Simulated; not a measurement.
# Sn2P2, PBE with spin-orbit coupling: a self-consistent calculation at fixed positions

Program: an electronic-structure code (development build), plane waves with its own PAW datasets. The cell is strained, with displaced atoms. It was generated, and needn't be a real material.

## Input

Lengths are in Å, energies in eV and positions fractional. Keys for the starting density, mixing and convergence are left out.

```yaml
crystal:
  lattice:
    - [-1.877876, 1.946348, 3.016693]
    - [3.809816, -0.001592, 0.035756]
    - [1.874693, 5.718189, -2.941093]
  atoms:
    - { symbol: Sn, position: [0.032769, 0.968854, 0.007529] }
    - { symbol: Sn, position: [0.452709, 0.064979, 0.505545] }
    - { symbol: P, position: [0.210277, 0.335668, 0.281903] }
    - { symbol: P, position: [0.698938, 0.478706, 0.760359] }
kpoints:
  mp_grid: { grid: [5, 6, 3], shift: [0.5, 0.0, 0.0] }
magnetization:
  noncollinear: true
  spin_orbit: true
scf:
  occupations: { method: fermi_dirac }
hamiltonian:
  pseudopotentials: { kind: paw_fr }
  xc: pbe
basis:
  ecutwfc: 420
```

## Result

- Free energy: -13561.5872 eV per cell, -3390.3968 eV per atom (its zero depends on the PAW datasets)
- Energy extrapolated to zero smearing: -13561.5587 eV per cell
- Valence electrons: 38
- k-points at the start of the run: 46
- Spin: spinor wavefunctions, with every site's spin moment under 0.01 μB

Electrons near each atom are the smooth valence density's integral over a sphere (radii in Å: Sn 1.40, P 1.39). The spheres may overlap, only waves up to 11 Å⁻¹ are summed, and the values aren't ionic charges.

| Atom | Electrons |
|---|---|
| Sn 1 | 12.20 |
| Sn 2 | 12.58 |
| P 3 | 4.96 |
| P 4 | 4.45 |

Long-wave Fourier components of the smooth valence density, as its integral over the cell times exp(-iG·r), in electrons:

| h k l | d, Å | Re | Im |
|---|---|---|---|
| 0 0 1 | 6.411 | -0.56 | -0.09 |
| 1 0 0 | 3.589 | 0.01 | -4.69 |
| 0 1 1 | 3.303 | -0.73 | 4.35 |
| 1 -1 0 | 3.277 | 3.35 | -9.58 |
| 1 0 1 | 3.263 | 12.6 | -0.55 |
| 0 1 0 | 3.248 | 13.3 | -3.86 |
| 0 0 2 | 3.206 | 13.1 | -0.30 |
| 1 -1 -1 | 3.194 | 10.7 | 3.46 |
| 1 0 -1 | 3.015 | 19.1 | 2.86 |
| 1 -1 1 | 2.703 | 14.5 | 0.28 |
| 0 1 2 | 2.700 | 16.4 | -1.78 |
| 0 1 -1 | 2.612 | 1.24 | 5.14 |
| 1 -1 -2 | 2.568 | 0.85 | -7.10 |
| 1 0 2 | 2.509 | 0.33 | -3.51 |

This state isn't known to be the ground state.
